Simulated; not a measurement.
# Cr2Ce2Se4O2, PBE: a self-consistent calculation at fixed positions

Program: an electronic-structure code (development build), plane waves with its own PAW datasets. The cell is a known structure type with other elements put in, then strained and with its atoms displaced. It was generated, and needn't be a real material.

## Input

Lengths are in Å, energies in eV and positions fractional. Keys for the starting density, mixing and convergence are left out.

```yaml
crystal:
  lattice:
    - [0.03689, 0.078217, 3.761972]
    - [0.245328, -8.152517, -0.167849]
    - [5.948409, -0.131344, 1.938358]
  atoms:
    - { symbol: Cr, position: [0.506732, 0.503868, 0.962748] }
    - { symbol: Cr, position: [0.001914, 0.001507, 0.991306] }
    - { symbol: Ce, position: [0.250307, 0.798627, 0.465967] }
    - { symbol: Ce, position: [0.730629, 0.189476, 0.525115] }
    - { symbol: Se, position: [0.545787, 0.800479, 0.913213] }
    - { symbol: Se, position: [0.456979, 0.190769, 0.0942] }
    - { symbol: O, position: [0.809616, 0.927838, 0.316687] }
    - { symbol: O, position: [0.144431, 0.055691, 0.647886] }
    - { symbol: Se, position: [0.843254, 0.530568, 0.258377] }
    - { symbol: Se, position: [0.150447, 0.474945, 0.724698] }
kpoints:
  mp_grid: { grid: [5, 3, 3], shift: [0.0, 0.5, 0.5] }
magnetization:
  spin_polarized: false
scf:
  occupations: { method: fermi_dirac }
  lower_state_search: "off"
hamiltonian:
  pseudopotentials: { kind: paw }
  xc: pbe
basis:
  ecutwfc: 420
```

## Result

- Free energy: -42927.9082 eV per cell, -4292.7908 eV per atom (its zero depends on the PAW datasets)
- Energy extrapolated to zero smearing: -42927.5459 eV per cell
- Valence electrons: 128
- k-points at the start of the run: 23
- Spin: not polarised

Electrons near each atom are the smooth valence density's integral over a sphere (radii in Å: Cr 1.40, Ce 1.40, Se 1.40, O 0.95). The spheres may overlap, only waves up to 11 Å⁻¹ are summed, and the values aren't ionic charges.

| Atom | Electrons |
|---|---|
| Cr 1 | 13.54 |
| Cr 2 | 13.55 |
| Ce 3 | 9.38 |
| Ce 4 | 9.36 |
| Se 5 | 15.18 |
| Se 6 | 15.14 |
| O 7 | 5.71 |
| O 8 | 5.72 |
| Se 9 | 15.08 |
| Se 10 | 15.23 |

Long-wave Fourier components of the smooth valence density, as its integral over the cell times exp(-iG·r), in electrons:

| h k l | d, Å | Re | Im |
|---|---|---|---|
| 0 1 0 | 8.137 | -2.00 | 1.80 |
| 0 0 1 | 5.921 | 22.2 | 1.66 |
| 0 1 1 | 4.929 | -2.16 | -2.06 |
| 0 1 -1 | 4.658 | 3.38 | 3.85 |
| 0 2 0 | 4.068 | 22.9 | -2.72 |
| 1 0 1 | 3.605 | -1.40 | 1.63 |
| 1 0 0 | 3.561 | -5.31 | 1.47 |
| 0 2 1 | 3.450 | -1.43 | 2.87 |
| 1 -1 0 | 3.334 | 5.97 | -0.07 |
| 1 -1 1 | 3.324 | -3.25 | 2.42 |
| 1 1 1 | 3.269 | 0.85 | 2.19 |
| 0 2 -1 | 3.264 | 15.3 | -4.15 |
| 1 1 0 | 3.195 | 0.53 | -0.03 |
| 0 0 2 | 2.961 | 9.73 | 2.11 |

This state isn't known to be the ground state.
